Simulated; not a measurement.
# Br6Cs2NaTb, PBE: a self-consistent calculation at fixed positions

Program: an electronic-structure code (development build), plane waves with its own PAW datasets. The cell is a known structure type with other elements put in, then strained and with its atoms displaced. It was generated, and needn't be a real material.

## Input

Lengths are in Å, energies in eV and positions fractional. Keys for the starting density, mixing and convergence are left out.

```yaml
crystal:
  lattice:
    - [-0.142014, 5.515773, 5.419093]
    - [5.583484, -0.051436, 5.328515]
    - [5.684769, 5.526481, -0.152722]
  atoms:
    - { symbol: Br, position: [0.744185, 0.255207, 0.24704] }
    - { symbol: Br, position: [0.24213, 0.768773, 0.249763] }
    - { symbol: Br, position: [0.248147, 0.766296, 0.740463] }
    - { symbol: Br, position: [0.752178, 0.243488, 0.721398] }
    - { symbol: Br, position: [0.233877, 0.275143, 0.75464] }
    - { symbol: Br, position: [0.753723, 0.753632, 0.242985] }
    - { symbol: Cs, position: [0.238331, 0.258163, 0.24975] }
    - { symbol: Cs, position: [0.772118, 0.766327, 0.700703] }
    - { symbol: Na, position: [0.503165, 0.501078, 0.475455] }
    - { symbol: Tb, position: [0.041281, 0.989248, 0.995583] }
kpoints:
  mp_grid: { grid: [3, 3, 3], shift: [0.5, 0.5, 0.0] }
magnetization:
  spin_polarized: false
scf:
  occupations: { method: fermi_dirac }
  lower_state_search: "off"
hamiltonian:
  pseudopotentials: { kind: paw }
  xc: pbe
basis:
  ecutwfc: 420
```

## Result

- Free energy: -39482.7069 eV per cell, -3948.2707 eV per atom (its zero depends on the PAW datasets)
- Energy extrapolated to zero smearing: -39482.2473 eV per cell
- Valence electrons: 88
- k-points at the start of the run: 14
- Spin: not polarised

Electrons near each atom are the smooth valence density's integral over a sphere (radii in Å: Br 1.40, Cs 1.40, Na 1.40, Tb 1.40). The spheres may overlap, only waves up to 11 Å⁻¹ are summed, and the values aren't ionic charges.

| Atom | Electrons |
|---|---|
| Br 1 | 6.10 |
| Br 2 | 6.20 |
| Br 3 | 6.12 |
| Br 4 | 6.08 |
| Br 5 | 6.16 |
| Br 6 | 6.11 |
| Cs 7 | 6.68 |
| Cs 8 | 6.68 |
| Na 9 | 8.40 |
| Tb 10 | 16.87 |

Long-wave Fourier components of the smooth valence density, as its integral over the cell times exp(-iG·r), in electrons:

| h k l | d, Å | Re | Im |
|---|---|---|---|
| 0 0 1 | 6.527 | 5.54 | -1.19 |
| 1 0 0 | 6.507 | 10.2 | -3.90 |
| 0 1 0 | 6.371 | 9.18 | 1.06 |
| 1 1 1 | 6.292 | 6.66 | -3.67 |
| 0 1 1 | 5.701 | 22.1 | 1.69 |
| 1 0 1 | 5.546 | 22.0 | -4.11 |
| 1 1 0 | 5.446 | 22.1 | -2.01 |
| 1 0 -1 | 4.027 | 20.6 | -7.73 |
| 1 -1 0 | 3.991 | 20.9 | -4.38 |
| 1 1 2 | 3.960 | 21.2 | 0.00 |
| 0 1 -1 | 3.909 | 21.1 | -1.64 |
| 2 1 1 | 3.864 | 20.2 | -5.29 |
| 1 2 1 | 3.855 | 21.2 | 1.27 |
| 1 -1 -1 | 3.461 | 5.92 | -3.03 |

This state isn't known to be the ground state.
